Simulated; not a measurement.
# PtAl2, PBE: a self-consistent calculation at fixed positions

Program: an electronic-structure code (development build), plane waves with its own PAW datasets. The cell is strained, with displaced atoms. It was generated, and needn't be a real material.

## Input

Lengths are in Å, energies in eV and positions fractional. Keys for the starting density, mixing and convergence are left out.

```yaml
crystal:
  lattice:
    - [0.057421, 3.103772, 3.055379]
    - [3.083783, 0.074022, 3.038778]
    - [3.095974, 3.099363, 0.06183]
  atoms:
    - { symbol: Pt, position: [0.000657, 0.992615, 0.013092] }
    - { symbol: Al, position: [0.266818, 0.220938, 0.305554] }
    - { symbol: Al, position: [0.814571, 0.71123, 0.747304] }
kpoints:
  mp_grid: { grid: [5, 5, 5], shift: [0.0, 0.0, 0.0] }
magnetization:
  spin_polarized: false
scf:
  occupations: { method: fermi_dirac }
  lower_state_search: "off"
hamiltonian:
  pseudopotentials: { kind: paw }
  xc: pbe
basis:
  ecutwfc: 420
```

## Result

- Free energy: -13600.3715 eV per cell, -4533.4572 eV per atom (its zero depends on the PAW datasets)
- Energy extrapolated to zero smearing: -13600.3505 eV per cell
- Valence electrons: 24
- k-points at the start of the run: 63
- Spin: not polarised

Electrons near each atom are the smooth valence density's integral over a sphere (radii in Å: Pt 1.40, Al 1.40). The spheres may overlap, only waves up to 11 Å⁻¹ are summed, and the values aren't ionic charges.

| Atom | Electrons |
|---|---|
| Pt 1 | 17.20 |
| Al 2 | 2.15 |
| Al 3 | 2.14 |

Long-wave Fourier components of the smooth valence density, as its integral over the cell times exp(-iG·r), in electrons:

| h k l | d, Å | Re | Im |
|---|---|---|---|
| 1 1 1 | 3.593 | 12.7 | -0.50 |
| 1 0 0 | 3.504 | 12.6 | -0.08 |
| 0 0 1 | 3.496 | 11.9 | -0.94 |
| 0 1 0 | 3.479 | 12.2 | 0.53 |
| 1 0 1 | 3.063 | 10.1 | -0.49 |
| 0 1 1 | 3.060 | 10.1 | -0.45 |
| 1 1 0 | 3.015 | 9.97 | 0.50 |
| 1 1 2 | 2.190 | 7.11 | -0.85 |
| 2 1 1 | 2.177 | 7.17 | -0.30 |
| 1 2 1 | 2.163 | 7.04 | 0.04 |
| 1 -1 0 | 2.141 | 6.93 | -0.31 |
| 1 0 -1 | 2.132 | 6.81 | 0.54 |
| 0 1 -1 | 2.122 | 6.69 | 0.82 |
| 2 1 2 | 1.872 | 5.49 | -0.66 |

This state isn't known to be the ground state.
